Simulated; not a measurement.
# Se6Mn2Tm2, r2SCAN: a self-consistent calculation at fixed positions

Program: an electronic-structure code (development build), plane waves with its own PAW datasets. The cell is a known structure type with other elements put in, at an estimated volume. It was generated, and needn't be a real material.

## Input

Lengths are in Å, energies in eV and positions fractional. Keys for the starting density, mixing and convergence are left out.

```yaml
crystal:
  lattice:
    - [3.916262, 0.0, 0.0]
    - [1.958131, -6.328683, 0.0]
    - [0.0, 0.0, -9.113702]
  atoms:
    - { symbol: Se, position: [0.08702, 0.82596, 0.75] }
    - { symbol: Se, position: [0.91298, 0.17404, 0.25] }
    - { symbol: Mn, position: [0.0, 0.0, 0.0] }
    - { symbol: Mn, position: [0.0, 0.0, 0.5] }
    - { symbol: Tm, position: [0.74949, 0.50102, 0.75] }
    - { symbol: Tm, position: [0.25051, 0.49898, 0.25] }
    - { symbol: Se, position: [0.35334, 0.29332, 0.93962] }
    - { symbol: Se, position: [0.64666, 0.70668, 0.43962] }
    - { symbol: Se, position: [0.64666, 0.70668, 0.06038] }
    - { symbol: Se, position: [0.35334, 0.29332, 0.56038] }
kpoints:
  mp_grid: { grid: [5, 3, 2], shift: [0.0, 0.5, 0.5] }
magnetization:
  spin_polarized: false
scf:
  occupations: { method: cold, width: 0.0164 }
  lower_state_search: standard
hamiltonian:
  pseudopotentials: { kind: paw }
  xc: r2scan
basis:
  ecutwfc: 500
```

## Result

- Free energy: -66527.2253 eV per cell, -6652.7225 eV per atom (its zero depends on the PAW datasets)
- Energy extrapolated to zero smearing: -66527.2255 eV per cell
- Valence electrons: 172
- k-points at the start of the run: 8
- Spin: not polarised

Electrons near each atom are the smooth valence density's integral over a sphere (radii in Å: Se 1.40, Mn 1.40, Tm 1.40). The spheres may overlap, only waves up to 11 Å⁻¹ are summed, and the values aren't ionic charges.

| Atom | Electrons |
|---|---|
| Se 1 | 15.06 |
| Se 2 | 15.06 |
| Mn 3 | 14.07 |
| Mn 4 | 14.07 |
| Tm 5 | 20.80 |
| Tm 6 | 20.80 |
| Se 7 | 14.98 |
| Se 8 | 14.98 |
| Se 9 | 14.98 |
| Se 10 | 14.98 |

Long-wave Fourier components of the smooth valence density, as its integral over the cell times exp(-iG·r), in electrons:

| h k l | d, Å | Re | Im |
|---|---|---|---|
| 0 1 0 | 6.329 | -16.2 | 0.00 |
| 0 1 1 | 5.198 | -5.14 | 0.00 |
| 0 1 -1 | 5.198 | 5.14 | 0.00 |
| 0 0 2 | 4.557 | -0.85 | 0.00 |
| 1 0 0 | 3.741 | 14.2 | 0.00 |
| 1 1 0 | 3.741 | 14.2 | 0.00 |
| 0 1 2 | 3.698 | 37.1 | 0.00 |
| 0 1 -2 | 3.698 | 37.1 | 0.00 |
| 1 0 1 | 3.461 | -7.48 | 0.00 |
| 1 0 -1 | 3.461 | 7.48 | 0.00 |
| 1 1 1 | 3.461 | 7.48 | 0.00 |
| 1 1 -1 | 3.461 | -7.48 | 0.00 |
| 0 2 0 | 3.164 | 2.21 | 0.00 |
| 0 2 1 | 2.989 | -25.6 | 0.00 |

This state isn't known to be the ground state.
